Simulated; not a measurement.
# Sb2Cd2Br2S4, PBE: a self-consistent calculation at fixed positions

Program: an electronic-structure code (development build), plane waves with its own PAW datasets. The cell is strained, with displaced atoms. It was generated, and needn't be a real material.

## Input

Lengths are in Å, energies in eV and positions fractional. Keys for the starting density, mixing and convergence are left out.

```yaml
crystal:
  lattice:
    - [-0.006116, 3.936551, 0.012667]
    - [6.400093, -1.97834, -0.025]
    - [0.21294, -0.031415, -9.675956]
  atoms:
    - { symbol: Sb, position: [0.304748, 0.575691, 0.335151] }
    - { symbol: Sb, position: [0.692194, 0.436051, 0.702274] }
    - { symbol: Cd, position: [0.020142, 0.98783, 0.997375] }
    - { symbol: Cd, position: [0.987042, 0.977442, 0.503267] }
    - { symbol: Br, position: [0.367354, 0.739676, 0.909922] }
    - { symbol: Br, position: [0.703712, 0.280442, 0.050508] }
    - { symbol: S, position: [0.362976, 0.683966, 0.54989] }
    - { symbol: S, position: [0.629191, 0.275411, 0.454402] }
    - { symbol: S, position: [0.895681, 0.842261, 0.24418] }
    - { symbol: S, position: [0.09875, 0.185281, 0.749064] }
kpoints:
  mp_grid: { grid: [5, 3, 2], shift: [0.5, 0.5, 0.5] }
magnetization:
  spin_polarized: false
scf:
  occupations: { method: fermi_dirac }
  lower_state_search: "off"
hamiltonian:
  pseudopotentials: { kind: paw }
  xc: pbe
basis:
  ecutwfc: 420
```

## Result

- Free energy: -38656.5206 eV per cell, -3865.6521 eV per atom (its zero depends on the PAW datasets)
- Energy extrapolated to zero smearing: -38656.5205 eV per cell
- Valence electrons: 108
- k-points at the start of the run: 15
- Spin: not polarised

Electrons near each atom are the smooth valence density's integral over a sphere (radii in Å: Sb 1.40, Cd 1.40, Br 1.40, S 1.32). The spheres may overlap, only waves up to 11 Å⁻¹ are summed, and the values aren't ionic charges.

| Atom | Electrons |
|---|---|
| Sb 1 | 13.09 |
| Sb 2 | 12.92 |
| Cd 3 | 18.70 |
| Cd 4 | 18.61 |
| Br 5 | 6.11 |
| Br 6 | 6.07 |
| S 7 | 5.53 |
| S 8 | 5.25 |
| S 9 | 5.28 |
| S 10 | 5.33 |

Long-wave Fourier components of the smooth valence density, as the integral over the cell of the density times exp(-iG·r), in electrons:

| h k l | d, Å | Re | Im |
|---|---|---|---|
| 0 0 1 | 9.675 | -10.1 | 3.56 |
| 0 1 0 | 6.395 | 12.8 | 4.02 |
| 0 1 1 | 5.397 | 20.6 | -4.18 |
| 0 1 -1 | 5.275 | -0.06 | -0.82 |
| 0 0 2 | 4.838 | 22.9 | 4.53 |
| 0 1 2 | 3.905 | 28.7 | 0.62 |
| 0 1 -2 | 3.813 | 45.3 | 5.01 |
| 1 -1 0 | 3.765 | 24.7 | -1.95 |
| 1 0 0 | 3.759 | 20.3 | 0.08 |
| 1 -1 -1 | 3.525 | -13.0 | -4.69 |
| 1 0 1 | 3.505 | -4.98 | -0.70 |
| 1 0 -1 | 3.503 | 12.6 | 1.07 |
| 1 -1 1 | 3.493 | 10.1 | -3.13 |
| 0 0 3 | 3.225 | 14.1 | -3.71 |

This state isn't known to be the ground state.
